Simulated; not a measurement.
# Ge2ZnCuS4, a composed functional +U: a self-consistent calculation at fixed positions

Program: an electronic-structure code (development build), plane waves with its own PAW datasets. The cell is a known structure type with other elements put in, at an estimated volume. It was generated, and needn't be a real material.

## Input

Lengths are in Å, energies in eV and positions fractional. Keys for the starting density, mixing and convergence are left out.

```yaml
crystal:
  lattice:
    - [0.0, 5.377067, 0.0]
    - [5.377067, 0.0, 0.0]
    - [2.688533, 2.688533, -5.307931]
  atoms:
    - { symbol: Ge, position: [0.75, 0.25, 0.5] }
    - { symbol: Ge, position: [0.25, 0.75, 0.5] }
    - { symbol: Zn, position: [0.0, 0.0, 0.0] }
    - { symbol: Cu, position: [0.5, 0.5, 0.0] }
    - { symbol: S, position: [0.62745, 0.62745, 0.25288] }
    - { symbol: S, position: [0.37255, 0.88033, 0.74712] }
    - { symbol: S, position: [0.11967, 0.11967, 0.25288] }
    - { symbol: S, position: [0.88033, 0.37255, 0.74712] }
kpoints:
  mp_grid: { grid: [4, 4, 4], shift: [0.0, 0.0, 0.0] }
magnetization:
  spin_polarized: false
scf:
  occupations: { method: fermi_dirac, width: 0.0688 }
  lower_state_search: "off"
hamiltonian:
  pseudopotentials: { kind: paw }
  xc: { exchange: { pbe: 0.89, rpbe: 0.11 }, correlation: vwn5 }
  hubbard:
    projectors: all-electron-ortho-atomic
    sites: [{ species: Cu, l: d, u_eff: 6.86 }]
basis:
  ecutwfc: 420
```

## Result

- Free energy: -22352.0339 eV per cell, -2794.0042 eV per atom (its zero depends on the PAW datasets)
- Energy extrapolated to zero smearing: -22352.0096 eV per cell
- Valence electrons: 83
- k-points at the start of the run: 13
- Spin: not polarised

Electrons near each atom are the smooth valence density's integral over a sphere (radii in Å: Ge 1.40, Zn 1.40, Cu 1.40, S 1.32). The spheres may overlap, only waves up to 11 Å⁻¹ are summed, and the values aren't ionic charges.

| Atom | Electrons |
|---|---|
| Ge 1 | 13.22 |
| Ge 2 | 13.22 |
| Zn 3 | 11.59 |
| Cu 4 | 18.71 |
| S 5 | 5.55 |
| S 6 | 5.55 |
| S 7 | 5.55 |
| S 8 | 5.55 |

Eigenvalues of the Hubbard occupation matrices (for one spin):

- Cu 4 3d: 0.99 0.99 0.99 0.99 0.99

Long-wave Fourier components of the smooth valence density, as its integral over the cell times exp(-iG·r), in electrons:

| h k l | d, Å | Re | Im |
|---|---|---|---|
| 0 0 1 | 5.308 | 3.28 | 0.00 |
| 0 1 0 | 4.797 | -6.51 | 0.00 |
| 1 0 0 | 4.797 | -6.51 | 0.00 |
| 0 1 1 | 4.797 | -6.51 | 0.00 |
| 1 0 1 | 4.797 | -6.51 | 0.00 |
| 1 1 1 | 3.802 | 3.78 | 0.00 |
| 1 -1 0 | 3.802 | 3.78 | 0.00 |
| 1 1 0 | 3.091 | 43.0 | -11.3 |
| 1 1 2 | 3.091 | 43.0 | 11.3 |
| 1 -1 1 | 3.091 | 43.0 | -11.3 |
| 1 -1 -1 | 3.091 | 43.0 | 11.3 |
| 0 1 2 | 2.956 | -6.42 | 0.00 |
| 0 1 -1 | 2.956 | -6.42 | 0.00 |
| 1 0 2 | 2.956 | -6.42 | 0.00 |

This state isn't known to be the ground state.
